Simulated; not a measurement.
# Au2Sm2Sb2, r2SCAN: a self-consistent calculation at fixed positions

Program: an electronic-structure code (development build), plane waves with its own PAW datasets. The cell is a known structure type with other elements put in, at an estimated volume. It was generated, and needn't be a real material.

## Input

Lengths are in Å, energies in eV and positions fractional. Keys for the starting density, mixing and convergence are left out.

```yaml
crystal:
  lattice:
    - [2.2853312, 3.95830896, 0.0]
    - [-2.2853312, 3.95830896, 0.0]
    - [0.0, 0.0, 8.50738131]
  atoms:
    - { symbol: Au, position: [0.0, 0.0, 0.0] }
    - { symbol: Au, position: [0.0, 0.0, 0.5] }
    - { symbol: Sm, position: [0.3333, 0.3334, 0.25] }
    - { symbol: Sm, position: [0.6666, 0.6667, 0.75] }
    - { symbol: Sb, position: [0.3333, 0.3334, 0.75] }
    - { symbol: Sb, position: [0.6666, 0.6667, 0.25] }
kpoints:
  mp_grid: { grid: [5, 5, 2], shift: [0.0, 0.0, 0.0] }
magnetization:
  spin_polarized: false
scf:
  occupations: { method: fermi_dirac, width: 0.0199 }
  lower_state_search: standard
hamiltonian:
  pseudopotentials: { kind: paw }
  xc: r2scan
basis:
  ecutwfc: 500
```

## Result

- Free energy: -55830.9382 eV per cell, -9305.1564 eV per atom (its zero depends on the PAW datasets)
- Energy extrapolated to zero smearing: -55830.9351 eV per cell
- Valence electrons: 100
- k-points at the start of the run: 26 (the crystal's symmetry wasn't imposed)
- Spin: not polarised

Electrons near each atom are the smooth valence density's integral over a sphere (radii in Å: Au 1.40, Sm 1.40, Sb 1.40). The spheres may overlap, only waves up to 11 Å⁻¹ are summed, and the values aren't ionic charges.

| Atom | Electrons |
|---|---|
| Au 1 | 17.75 |
| Au 2 | 17.75 |
| Sm 3 | 14.01 |
| Sm 4 | 14.01 |
| Sb 5 | 13.46 |
| Sb 6 | 13.46 |

Long-wave Fourier components of the smooth valence density, as the integral over the cell of the density times exp(-iG·r), in electrons:

| h k l | d, Å | Re | Im |
|---|---|---|---|
| 0 0 2 | 4.254 | -15.8 | 0.01 |
| 0 1 0 | 3.958 | 7.02 | 0.01 |
| 1 0 0 | 3.958 | 7.02 | -0.01 |
| 1 1 0 | 3.958 | 7.03 | 0.00 |
| 0 1 1 | 3.589 | 0.22 | 0.01 |
| 0 1 -1 | 3.589 | -0.22 | 0.01 |
| 1 0 1 | 3.589 | 0.22 | 0.01 |
| 1 0 -1 | 3.589 | -0.22 | 0.01 |
| 1 1 1 | 3.589 | -0.22 | -0.01 |
| 1 1 -1 | 3.589 | 0.22 | -0.01 |
| 0 1 2 | 2.898 | 39.8 | 0.00 |
| 0 1 -2 | 2.898 | 39.8 | -0.01 |
| 1 0 2 | 2.898 | 39.8 | 0.01 |
| 1 0 -2 | 2.898 | 39.8 | 0.00 |

This state isn't known to be the ground state. Spin polarisation was switched off, and a magnetic state may lie much lower.
